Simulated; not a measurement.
# Rb4Nb4O12, PBE: a self-consistent calculation at fixed positions

Program: an electronic-structure code (development build), plane waves with its own PAW datasets. The cell is a slab in vacuum. It was generated, and needn't be a real material.

## Input

Lengths are in Å, energies in eV and positions fractional. Keys for the starting density, mixing and convergence are left out.

```yaml
crystal:
  lattice:
    - [5.730222, 0.0, 0.0]
    - [0.011652, 4.039164, 0.0]
    - [0.0, 0.0, 23.512108]
  atoms:
    - { symbol: Rb, position: [0.90844, 0.99642, 0.030818] }
    - { symbol: Rb, position: [0.40783, 0.983898, 0.153136] }
    - { symbol: Rb, position: [0.906491, 0.974653, 0.28071] }
    - { symbol: Rb, position: [0.40096, 0.963585, 0.400676] }
    - { symbol: Nb, position: [0.380678, 0.492864, 0.030951] }
    - { symbol: Nb, position: [0.871681, 0.482469, 0.154237] }
    - { symbol: Nb, position: [0.377484, 0.465321, 0.27972] }
    - { symbol: Nb, position: [0.880465, 0.459903, 0.400775] }
    - { symbol: O, position: [0.426806, 0.001643, 0.028463] }
    - { symbol: O, position: [0.922003, 0.985625, 0.154208] }
    - { symbol: O, position: [0.432203, 0.976368, 0.278002] }
    - { symbol: O, position: [0.916462, 0.959643, 0.401514] }
    - { symbol: O, position: [0.680779, 0.491516, 0.093043] }
    - { symbol: O, position: [0.179157, 0.472166, 0.218163] }
    - { symbol: O, position: [0.673776, 0.471858, 0.342016] }
    - { symbol: O, position: [0.172361, 0.44997, 0.468019] }
    - { symbol: O, position: [0.18521, 0.48497, 0.089714] }
    - { symbol: O, position: [0.678677, 0.477991, 0.212743] }
    - { symbol: O, position: [0.17784, 0.456511, 0.337921] }
    - { symbol: O, position: [0.67504, 0.46097, 0.462855] }
kpoints:
  mp_grid: { grid: [3, 5, 1], shift: [0.5, 0.5, 0.0] }
magnetization:
  spin_polarized: false
scf:
  occupations: { method: fermi_dirac }
  lower_state_search: "off"
hamiltonian:
  pseudopotentials: { kind: paw }
  xc: pbe
basis:
  ecutwfc: 420
```

## Result

- Free energy: -38096.4511 eV per cell, -1904.8226 eV per atom (its zero depends on the PAW datasets)
- Energy extrapolated to zero smearing: -38096.2540 eV per cell
- Valence electrons: 160
- k-points at the start of the run: 8
- Spin: not polarised

Electrons near each atom are the smooth valence density's integral over a sphere (radii in Å: Rb 1.40, Nb 1.40, O 0.95). The spheres may overlap, only waves up to 11 Å⁻¹ are summed, and the values aren't ionic charges.

| Atom | Electrons |
|---|---|
| Rb 1 | 7.53 |
| Rb 2 | 7.57 |
| Rb 3 | 7.58 |
| Rb 4 | 7.55 |
| Nb 5 | 11.87 |
| Nb 6 | 12.35 |
| Nb 7 | 12.22 |
| Nb 8 | 12.08 |
| O 9 | 5.69 |
| O 10 | 5.72 |
| O 11 | 5.72 |
| O 12 | 5.70 |
| O 13 | 5.78 |
| O 14 | 5.75 |
| O 15 | 5.79 |
| O 16 | 5.28 |
| O 17 | 5.76 |
| O 18 | 5.79 |
| O 19 | 5.80 |
| O 20 | 5.51 |

Long-wave Fourier components of the smooth valence density, as its integral over the cell times exp(-iG·r), in electrons:

| h k l | d, Å | Re | Im |
|---|---|---|---|
| 0 0 1 | 23.512 | 9.57 | -102 |
| 0 0 2 | 11.756 | -1.21 | -0.15 |
| 0 0 3 | 7.837 | 10.7 | -32.9 |
| 0 0 4 | 5.878 | -2.05 | -2.45 |
| 1 0 0 | 5.730 | -0.76 | 0.46 |
| 1 0 1 | 5.567 | -5.55 | -7.00 |
| 1 0 -1 | 5.567 | -9.61 | -5.09 |
| 1 0 2 | 5.151 | 0.05 | 0.25 |
| 1 0 -2 | 5.151 | -0.34 | -1.23 |
| 0 0 5 | 4.702 | 9.78 | -16.6 |
| 1 0 3 | 4.626 | -3.37 | -21.0 |
| 1 0 -3 | 4.626 | -22.0 | -3.23 |
| 1 0 4 | 4.103 | -32.5 | -1.86 |
| 1 0 -4 | 4.103 | -2.22 | -33.0 |

This state isn't known to be the ground state.
